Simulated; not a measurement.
# N2Ti2I2YB2, r2SCAN: a self-consistent calculation at fixed positions

Program: an electronic-structure code (development build), plane waves with its own PAW datasets. The cell is a stack of two films. It was generated, and needn't be a real material.

## Input

Lengths are in Å, energies in eV and positions fractional. Keys for the starting density, mixing and convergence are left out.

```yaml
crystal:
  lattice:
    - [3.436297, -0.002413, 0.001246]
    - [0.002756, -3.916195, -0.009782]
    - [0.004557, 0.03134, 12.548143]
  atoms:
    - { symbol: "N", position: [0.982589, 0.954702, 0.350857], spin: 0.0 }
    - { symbol: "N", position: [0.471779, 0.399741, 0.402334], spin: 0.0 }
    - { symbol: Ti, position: [0.5097, 0.916341, 0.431143], spin: 1.0 }
    - { symbol: Ti, position: [0.017634, 0.398024, 0.301559], spin: 1.0 }
    - { symbol: I, position: [0.978445, 0.890211, 0.611709], spin: 0.0 }
    - { symbol: I, position: [0.444687, 0.429669, 0.139113], spin: 0.0 }
    - { symbol: "Y", position: [0.920379, 0.086761, 0.812138], spin: 0.0 }
    - { symbol: B, position: [0.332007, 0.553777, 0.864511], spin: 0.0 }
    - { symbol: B, position: [0.904939, 0.600091, 0.961756], spin: 0.0 }
kpoints:
  mp_grid: { grid: [5, 5, 2], shift: [0.5, 0.0, 0.0] }
magnetization:
  spin_polarized: true
scf:
  occupations: { method: fermi_dirac }
hamiltonian:
  pseudopotentials: { kind: paw }
  xc: r2scan
total_charge: 1
basis:
  ecutwfc: 500
```

## Result

- Free energy: -25019.7477 eV per cell, -2779.9720 eV per atom (its zero depends on the PAW datasets)
- Energy extrapolated to zero smearing: -25019.7165 eV per cell
- Valence electrons: 84
- k-points at the start of the run: 26
- Spin: collinear
- Total spin moment of the cell: about 0.1 μB

Electrons near each atom are the smooth valence density's integral over a sphere (radii in Å: N 1.02, Ti 1.40, I 1.40, Y 1.40, B 1.15). The spheres may overlap, only waves up to 11 Å⁻¹ are summed, and the values aren't ionic charges. The spin moments are the program's own, from other spheres that don't overlap.

| Atom | Electrons | Spin moment, μB |
|---|---|---|
| N 1 | 5.04 | 0.00 |
| N 2 | 4.95 | 0.00 |
| Ti 3 | 11.49 | 0.00 |
| Ti 4 | 11.43 | 0.01 |
| I 5 | 15.25 | 0.00 |
| I 6 | 15.16 | 0.00 |
| Y 7 | 8.97 | -0.01 |
| B 8 | 2.57 | -0.04 |
| B 9 | 2.24 | 0.08 |

Long-wave Fourier components of the smooth valence density, as its integral over the cell times exp(-iG·r), in electrons:

| h k l | d, Å | Re | Im |
|---|---|---|---|
| 0 0 1 | 12.548 | -14.4 | -12.1 |
| 0 0 2 | 6.274 | -5.97 | 3.68 |
| 0 0 3 | 4.183 | -1.41 | -4.58 |
| 0 1 0 | 3.916 | 2.04 | -1.36 |
| 0 1 -1 | 3.744 | -8.37 | -29.5 |
| 0 1 1 | 3.733 | -28.0 | 9.81 |
| 1 0 0 | 3.436 | 6.34 | -0.79 |
| 0 1 -2 | 3.330 | 1.60 | 5.17 |
| 1 0 1 | 3.315 | -13.2 | 12.0 |
| 0 1 2 | 3.315 | 10.4 | 14.5 |
| 1 0 -1 | 3.314 | -0.81 | -17.1 |
| 0 0 4 | 3.137 | -25.5 | -4.10 |
| 1 0 2 | 3.015 | -14.1 | 1.89 |
| 1 0 -2 | 3.013 | -9.00 | -1.11 |

This state isn't known to be the ground state.
